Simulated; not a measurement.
# Si4Re4La2, r2SCAN: a self-consistent calculation at fixed positions

Program: an electronic-structure code (development build), plane waves with its own PAW datasets. The cell is strained, with displaced atoms. It was generated, and needn't be a real material.

## Input

Lengths are in Å, energies in eV and positions fractional. Keys for the starting density, mixing and convergence are left out.

```yaml
crystal:
  lattice:
    - [0.047037, 4.020623, -0.050505]
    - [4.098048, 0.048066, -0.073411]
    - [2.254849, 2.162509, -10.881928]
  atoms:
    - { symbol: Si, position: [0.599138, 0.362437, 0.287905] }
    - { symbol: Si, position: [0.401618, 0.594861, 0.716301] }
    - { symbol: Re, position: [0.999791, 0.724724, 0.574348] }
    - { symbol: Re, position: [0.019593, 0.277906, 0.415953] }
    - { symbol: Re, position: [0.497782, 0.251361, 0.571152] }
    - { symbol: Re, position: [0.554134, 0.770615, 0.427997] }
    - { symbol: La, position: [0.14683, 0.926385, 0.17897] }
    - { symbol: La, position: [0.840663, 0.099552, 0.820771] }
    - { symbol: Si, position: [0.734999, 0.462428, 0.064911] }
    - { symbol: Si, position: [0.295146, 0.55237, 0.930178] }
kpoints:
  mp_grid: { grid: [5, 5, 2], shift: [0.5, 0.0, 0.5] }
magnetization:
  spin_polarized: false
scf:
  occupations: { method: fermi_dirac }
  lower_state_search: "off"
hamiltonian:
  pseudopotentials: { kind: paw }
  xc: r2scan
basis:
  ecutwfc: 500
```

## Result

- Free energy: -58612.2269 eV per cell, -5861.2227 eV per atom (its zero depends on the PAW datasets)
- Energy extrapolated to zero smearing: -58612.1560 eV per cell
- Valence electrons: 98
- k-points at the start of the run: 25
- Spin: not polarised

Electrons near each atom are the smooth valence density's integral over a sphere (radii in Å: Si 1.40, Re 1.40, La 1.40). The spheres may overlap, only waves up to 11 Å⁻¹ are summed, and the values aren't ionic charges.

| Atom | Electrons |
|---|---|
| Si 1 | 3.98 |
| Si 2 | 3.97 |
| Re 3 | 14.04 |
| Re 4 | 14.12 |
| Re 5 | 14.20 |
| Re 6 | 14.20 |
| La 7 | 8.32 |
| La 8 | 8.33 |
| Si 9 | 3.48 |
| Si 10 | 3.51 |

Long-wave Fourier components of the smooth valence density, as its integral over the cell times exp(-iG·r), in electrons:

| h k l | d, Å | Re | Im |
|---|---|---|---|
| 0 0 1 | 10.813 | -37.1 | -0.70 |
| 0 0 2 | 5.406 | 17.5 | 1.14 |
| 0 1 1 | 4.049 | 5.47 | -1.63 |
| 0 1 0 | 3.999 | 1.36 | -1.16 |
| 1 0 1 | 3.968 | -1.08 | -3.03 |
| 1 0 0 | 3.934 | 3.40 | 2.43 |
| 0 1 2 | 3.615 | -1.18 | 2.23 |
| 0 0 3 | 3.604 | -12.9 | -0.23 |
| 1 0 2 | 3.546 | -9.51 | 1.69 |
| 0 1 -1 | 3.510 | 1.74 | 0.86 |
| 1 0 -1 | 3.475 | 5.97 | -0.47 |
| 0 1 3 | 3.026 | -8.92 | -1.75 |
| 1 0 3 | 2.980 | 1.10 | -1.19 |
| 0 1 -2 | 2.924 | -8.71 | 0.83 |

This state isn't known to be the ground state.
